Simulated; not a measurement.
# V4C4O12, PBE +U: a self-consistent calculation at fixed positions

Program: an electronic-structure code (development build), plane waves with its own PAW datasets. The cell is a known structure type with other elements put in, at an estimated volume. It was generated, and needn't be a real material.

## Input

Lengths are in Å, energies in eV and positions fractional. Keys for the starting density, mixing and convergence are left out.

```yaml
crystal:
  lattice:
    - [2.28349645, 3.95513619, 0.0]
    - [-4.5669909, 5.27351492, 4.4824207]
    - [2.28349645, 1.31837873, 4.4824207]
  atoms:
    - { symbol: V, position: [0.0, 0.0, 0.0], spin: 2.0 }
    - { symbol: V, position: [0.5, 0.5, 0.5], spin: -2.0 }
    - { symbol: V, position: [0.25, 0.25, 0.25], spin: 2.0 }
    - { symbol: V, position: [0.75, 0.75, 0.75], spin: -2.0 }
    - { symbol: C, position: [0.125, 0.625, 0.125] }
    - { symbol: C, position: [0.625, 0.125, 0.625] }
    - { symbol: C, position: [0.375, 0.875, 0.375] }
    - { symbol: C, position: [0.875, 0.375, 0.875] }
    - { symbol: O, position: [0.265, 0.485, 0.265] }
    - { symbol: O, position: [0.765, 0.985, 0.765] }
    - { symbol: O, position: [0.265, 0.765, 0.985] }
    - { symbol: O, position: [0.765, 0.265, 0.485] }
    - { symbol: O, position: [0.345, 0.125, 0.625] }
    - { symbol: O, position: [0.845, 0.625, 0.125] }
    - { symbol: O, position: [0.235, 0.015, 0.235] }
    - { symbol: O, position: [0.735, 0.515, 0.735] }
    - { symbol: O, position: [0.235, 0.735, 0.515] }
    - { symbol: O, position: [0.735, 0.235, 0.015] }
    - { symbol: O, position: [0.155, 0.375, 0.875] }
    - { symbol: O, position: [0.655, 0.875, 0.375] }
kpoints:
  mp_grid: { grid: [5, 3, 4], shift: [0.5, 0.0, 0.0] }
magnetization:
  spin_polarized: true
scf:
  occupations: { method: fermi_dirac }
hamiltonian:
  pseudopotentials: { kind: paw }
  xc: pbe
  hubbard:
    projectors: all-electron-ortho-atomic
    sites: [{ species: V, l: d, u_eff: 1.01 }]
basis:
  ecutwfc: 420
```

## Result

- Free energy: -19458.5925 eV per cell, -972.9296 eV per atom (its zero depends on the PAW datasets)
- Energy extrapolated to zero smearing: -19458.5897 eV per cell
- Valence electrons: 140
- k-points at the start of the run: 31
- Spin: collinear
- Total spin moment of the cell: about 0.0 μB

Electrons near each atom are the smooth valence density's integral over a sphere (radii in Å: V 1.40, C 1.06, O 0.95). The spheres may overlap, only waves up to 11 Å⁻¹ are summed, and the values aren't ionic charges. The spin moments are the program's own, from other spheres that don't overlap.

| Atom | Electrons | Spin moment, μB |
|---|---|---|
| V 1 | 13.02 | 2.00 |
| V 2 | 13.02 | -2.00 |
| V 3 | 13.02 | 2.00 |
| V 4 | 13.02 | -2.00 |
| C 5 | 6.09 | -0.02 |
| C 6 | 6.09 | 0.02 |
| C 7 | 6.09 | 0.00 |
| C 8 | 6.09 | 0.00 |
| O 9 | 6.08 | -0.01 |
| O 10 | 6.08 | 0.01 |
| O 11 | 6.08 | -0.01 |
| O 12 | 6.08 | 0.01 |
| O 13 | 6.08 | -0.02 |
| O 14 | 6.08 | 0.02 |
| O 15 | 6.08 | -0.02 |
| O 16 | 6.08 | 0.02 |
| O 17 | 6.08 | 0.02 |
| O 18 | 6.08 | -0.02 |
| O 19 | 6.08 | 0.00 |
| O 20 | 6.08 | 0.00 |

Long-wave Fourier components of the smooth valence density, as its integral over the cell times exp(-iG·r), in electrons:

| h k l | d, Å | Re | Im |
|---|---|---|---|
| 1 2 1 | 3.409 | 15.3 | 0.00 |
| 1 -1 0 | 3.409 | 15.3 | 0.00 |
| 0 1 -1 | 3.409 | 15.3 | 0.00 |
| 1 0 -1 | 2.562 | 46.5 | 0.00 |
| 1 1 2 | 2.562 | 46.5 | 0.00 |
| 0 3 1 | 2.562 | 46.5 | 0.00 |
| 2 1 1 | 2.284 | 13.8 | 0.00 |
| 1 3 0 | 2.284 | 13.8 | -0.01 |
| 1 -2 1 | 2.284 | 13.8 | -0.01 |
| 0 2 2 | 2.241 | -21.1 | 0.00 |
| 2 0 0 | 2.035 | -29.2 | 0.00 |
| 2 2 2 | 2.035 | 29.2 | 0.00 |
| 1 -1 2 | 2.035 | -29.2 | 0.00 |
| 1 2 -1 | 2.035 | 29.2 | 0.00 |

This state isn't known to be the ground state.
